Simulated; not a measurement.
# Al2Cd, a composed functional: a self-consistent calculation at fixed positions

Program: an electronic-structure code (development build), plane waves with its own PAW datasets. The cell is a known structure type with other elements put in, then strained and with its atoms displaced. It was generated, and needn't be a real material.

## Input

Lengths are in Å, energies in eV and positions fractional. Keys for the starting density, mixing and convergence are left out.

```yaml
crystal:
  lattice:
    - [0.009771, 2.894764, 0.005204]
    - [2.914401, 0.009771, 0.027125]
    - [1.398558, 1.440081, -6.894913]
  atoms:
    - { symbol: Al, position: [0.33256, 0.228365, 0.341731] }
    - { symbol: Al, position: [0.725469, 0.658142, 0.59358] }
    - { symbol: Cd, position: [0.950566, 0.018985, 0.039614] }
kpoints:
  mp_grid: { grid: [6, 6, 3], shift: [0.0, 0.0, 0.0] }
magnetization:
  spin_polarized: false
scf:
  occupations: { method: fermi_dirac }
  lower_state_search: "off"
hamiltonian:
  pseudopotentials: { kind: paw }
  xc: { exchange: b88, correlation: none }
basis:
  ecutwfc: 420
```

## Result

- Free energy: -9254.5296 eV per cell, -3084.8432 eV per atom (its zero depends on the PAW datasets)
- Energy extrapolated to zero smearing: -9254.5107 eV per cell
- Valence electrons: 26
- k-points at the start of the run: 56
- Spin: not polarised

Electrons near each atom are the smooth valence density's integral over a sphere (radii in Å: Al 1.40, Cd 1.40). The spheres may overlap, only waves up to 11 Å⁻¹ are summed, and the values aren't ionic charges.

| Atom | Electrons |
|---|---|
| Al 1 | 2.24 |
| Al 2 | 2.07 |
| Cd 3 | 18.85 |

Long-wave Fourier components of the smooth valence density, as its integral over the cell times exp(-iG·r), in electrons:

| h k l | d, Å | Re | Im |
|---|---|---|---|
| 0 0 1 | 6.910 | 14.7 | -5.14 |
| 0 0 2 | 3.455 | 12.9 | -6.96 |
| 0 1 0 | 2.862 | 12.8 | -1.62 |
| 0 1 1 | 2.841 | 11.7 | -4.89 |
| 1 0 0 | 2.835 | 12.1 | 3.99 |
| 1 0 1 | 2.831 | 12.6 | 0.80 |
| 0 1 -1 | 2.483 | 11.6 | 1.54 |
| 1 0 -1 | 2.455 | 9.81 | 6.03 |
| 1 0 2 | 2.447 | 11.4 | -2.10 |
| 0 1 2 | 2.442 | 9.37 | -6.49 |
| 0 0 3 | 2.303 | 7.81 | -7.38 |
| 1 1 1 | 2.061 | 9.30 | -0.63 |
| 1 -1 0 | 2.047 | 8.36 | 4.07 |
| 0 1 -2 | 2.024 | 8.88 | 3.49 |

This state isn't known to be the ground state.
